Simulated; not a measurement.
# CaTiO3, r2SCANh: a self-consistent calculation at fixed positions

Program: an electronic-structure code (development build), plane waves with its own PAW datasets. The cell matches entry 1567490 of the Crystallography Open Database, at 0.908 times its volume per atom.

## Input

Lengths are in Å, energies in eV and positions fractional. Keys for the starting density, mixing and convergence are left out.

```yaml
crystal:
  lattice:
    - [3.774019, 0.0, 0.0]
    - [0.0, 3.774019, 0.0]
    - [0.0, 0.0, 3.774019]
  atoms:
    - { symbol: Ca, position: [0.0, 0.0, 0.0] }
    - { symbol: Ti, position: [0.5, 0.5, 0.5], spin: 1.0 }
    - { symbol: O, position: [0.5, 0.5, 0.0] }
    - { symbol: O, position: [0.0, 0.5, 0.5] }
    - { symbol: O, position: [0.5, 0.0, 0.5] }
kpoints:
  mp_grid: { grid: [3, 3, 3], shift: [0, 0, 0] }
magnetization:
  spin_polarized: true
scf:
  occupations: { method: fermi_dirac }
hamiltonian:
  pseudopotentials: { kind: paw }
  xc: r2scanh
basis:
  ecutwfc: 500
```

## Result

The hybrid ran on the mesh above. Its free energy and density were then corrected to a 5×5×5 mesh, by adding the change that an r2SCAN run showed between the two meshes.

- Free energy: -6039.7066 eV per cell, -1207.9413 eV per atom (its zero depends on the PAW datasets)
- Valence electrons: 40
- k-points at the start of the run: 4
- Spin: collinear, with every site's spin moment under 0.01 μB

Electrons near each atom are the smooth valence density's integral over a sphere (radii in Å: Ca 1.40, Ti 1.40, O 0.95). The spheres may overlap, only waves up to 11 Å⁻¹ are summed, and the values aren't ionic charges.

| Atom | Electrons |
|---|---|
| Ca 1 | 8.38 |
| Ti 2 | 12.70 |
| O 3 | 5.85 |
| O 4 | 5.85 |
| O 5 | 5.85 |

Long-wave Fourier components of the smooth valence density, as its integral over the cell times exp(-iG·r), in electrons:

| h k l | d, Å | Re | Im |
|---|---|---|---|
| 0 0 1 | 3.774 | -6.84 | 0.00 |
| 0 1 0 | 3.774 | -6.84 | 0.00 |
| 1 0 0 | 3.774 | -6.84 | 0.00 |
| 0 1 1 | 2.669 | 7.29 | 0.00 |
| 0 1 -1 | 2.669 | 7.29 | 0.00 |
| 1 0 1 | 2.669 | 7.29 | 0.00 |
| 1 0 -1 | 2.669 | 7.29 | 0.00 |
| 1 1 0 | 2.669 | 7.29 | 0.00 |
| 1 -1 0 | 2.669 | 7.29 | 0.00 |
| 1 1 1 | 2.179 | 9.07 | 0.00 |
| 1 1 -1 | 2.179 | 9.07 | 0.00 |
| 1 -1 1 | 2.179 | 9.07 | 0.00 |
| 1 -1 -1 | 2.179 | 9.07 | 0.00 |
| 0 0 2 | 1.887 | 16.1 | 0.00 |

This state isn't known to be the ground state. A hybrid can settle in a wrong state on a partly filled d or f shell, so these values are doubtful.
